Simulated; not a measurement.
# B2Rh3Tl, PBE: a self-consistent calculation at fixed positions

Program: an electronic-structure code (development build), plane waves with its own PAW datasets. The cell is a known structure type with other elements put in, then strained and with its atoms displaced. It was generated, and needn't be a real material.

## Input

Lengths are in Å, energies in eV and positions fractional. Keys for the starting density, mixing and convergence are left out.

```yaml
crystal:
  lattice:
    - [5.563991, 0.003065, -0.15495]
    - [2.779338, -4.682589, -0.095126]
    - [0.155615, -0.011632, -3.119629]
  atoms:
    - { symbol: B, position: [0.299076, 0.338566, 0.022993] }
    - { symbol: B, position: [0.676181, 0.640525, 0.998594] }
    - { symbol: Rh, position: [0.523743, 0.444727, 0.43504] }
    - { symbol: Rh, position: [0.974847, 0.536546, 0.409967] }
    - { symbol: Rh, position: [0.512982, 0.999605, 0.507171] }
    - { symbol: Tl, position: [0.036864, 0.970139, 0.996436] }
kpoints:
  mp_grid: { grid: [4, 4, 6], shift: [0.5, 0.5, 0.0] }
magnetization:
  spin_polarized: false
scf:
  occupations: { method: fermi_dirac }
  lower_state_search: "off"
hamiltonian:
  pseudopotentials: { kind: paw }
  xc: pbe
basis:
  ecutwfc: 420
```

## Result

- Free energy: -30964.2379 eV per cell, -5160.7063 eV per atom (its zero depends on the PAW datasets)
- Energy extrapolated to zero smearing: -30964.2023 eV per cell
- Valence electrons: 70
- k-points at the start of the run: 48
- Spin: not polarised

Electrons near each atom are the smooth valence density's integral over a sphere (radii in Å: B 1.15, Rh 1.40, Tl 1.40). The spheres may overlap, only waves up to 11 Å⁻¹ are summed, and the values aren't ionic charges.

| Atom | Electrons |
|---|---|
| B 1 | 3.09 |
| B 2 | 3.01 |
| Rh 3 | 16.53 |
| Rh 4 | 16.76 |
| Rh 5 | 16.53 |
| Tl 6 | 11.30 |

Long-wave Fourier components of the smooth valence density, as its integral over the cell times exp(-iG·r), in electrons:

| h k l | d, Å | Re | Im |
|---|---|---|---|
| 1 0 0 | 4.778 | -6.00 | 3.04 |
| 1 1 0 | 4.771 | -6.62 | 4.09 |
| 0 1 0 | 4.684 | -5.58 | 0.11 |
| 0 0 1 | 3.114 | -20.4 | -9.93 |
| 2 1 0 | 2.775 | -1.86 | -4.16 |
| 1 -1 0 | 2.723 | -2.47 | -10.0 |
| 1 2 0 | 2.720 | -0.54 | -5.87 |
| 1 1 1 | 2.696 | 15.3 | -2.30 |
| 1 0 1 | 2.687 | 16.7 | -6.42 |
| 0 1 1 | 2.602 | 10.6 | 11.2 |
| 0 1 -1 | 2.584 | 11.1 | -6.95 |
| 1 0 -1 | 2.537 | 13.3 | -3.01 |
| 1 1 -1 | 2.527 | 11.9 | -4.46 |
| 2 0 0 | 2.389 | 28.0 | -3.66 |

This state isn't known to be the ground state.
